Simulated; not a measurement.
# Ba2O4Li2Sb2, r2SCAN: a self-consistent calculation at fixed positions

Program: an electronic-structure code (development build), plane waves with its own PAW datasets. The cell is a known structure type with other elements put in, then strained and with its atoms displaced. It was generated, and needn't be a real material.

## Input

Lengths are in Å, energies in eV and positions fractional. Keys for the starting density, mixing and convergence are left out.

```yaml
crystal:
  lattice:
    - [5.374846, -0.031532, -0.124454]
    - [2.721907, -6.236354, 0.041554]
    - [0.117326, 0.089463, -5.281278]
  atoms:
    - { symbol: Ba, position: [0.872351, 0.263422, 0.73828] }
    - { symbol: Ba, position: [0.127651, 0.757502, 0.252263] }
    - { symbol: O, position: [0.296428, 0.999426, 0.006341] }
    - { symbol: O, position: [0.731243, 0.992766, 0.479321] }
    - { symbol: O, position: [0.714755, 0.995756, 0.000475] }
    - { symbol: O, position: [0.269691, 0.009624, 0.486505] }
    - { symbol: Li, position: [0.22914, 0.503814, 0.743446] }
    - { symbol: Li, position: [0.760009, 0.495402, 0.269354] }
    - { symbol: Sb, position: [0.585804, 0.866232, 0.740345] }
    - { symbol: Sb, position: [0.449062, 0.133935, 0.262866] }
kpoints:
  mp_grid: { grid: [4, 3, 4], shift: [0.5, 0.0, 0.5] }
magnetization:
  spin_polarized: false
scf:
  occupations: { method: fermi_dirac }
  lower_state_search: "off"
hamiltonian:
  pseudopotentials: { kind: paw }
  xc: r2scan
basis:
  ecutwfc: 500
```

## Result

- Free energy: -27610.0057 eV per cell, -2761.0006 eV per atom (its zero depends on the PAW datasets)
- Energy extrapolated to zero smearing: -27609.9437 eV per cell
- Valence electrons: 80
- k-points at the start of the run: 24
- Spin: not polarised

Electrons near each atom are the smooth valence density's integral over a sphere (radii in Å: Ba 1.40, O 0.95, Li 1.40, Sb 1.40). The spheres may overlap, only waves up to 11 Å⁻¹ are summed, and the values aren't ionic charges.

| Atom | Electrons |
|---|---|
| Ba 1 | 7.49 |
| Ba 2 | 7.54 |
| O 3 | 5.86 |
| O 4 | 5.98 |
| O 5 | 5.95 |
| O 6 | 5.88 |
| Li 7 | 2.62 |
| Li 8 | 2.61 |
| Sb 9 | 13.76 |
| Sb 10 | 14.11 |

Long-wave Fourier components of the smooth valence density, as its integral over the cell times exp(-iG·r), in electrons:

| h k l | d, Å | Re | Im |
|---|---|---|---|
| 0 1 0 | 6.218 | 34.2 | 0.11 |
| 0 0 1 | 5.275 | -2.57 | -1.43 |
| 1 1 0 | 4.953 | -17.5 | 1.83 |
| 1 0 0 | 4.908 | -16.0 | 2.35 |
| 0 1 -1 | 4.092 | 5.15 | 2.75 |
| 0 1 1 | 3.957 | -6.34 | -1.31 |
| 1 0 1 | 3.696 | -11.6 | 0.93 |
| 1 1 1 | 3.663 | 11.0 | -1.06 |
| 1 1 -1 | 3.560 | -10.5 | 1.42 |
| 1 0 -1 | 3.498 | 10.4 | -1.43 |
| 1 2 0 | 3.301 | -15.8 | 1.39 |
| 1 -1 0 | 3.262 | -14.3 | 0.22 |
| 0 2 0 | 3.109 | 12.6 | 1.11 |
| 1 -1 1 | 2.844 | -24.7 | 1.77 |

This state isn't known to be the ground state.
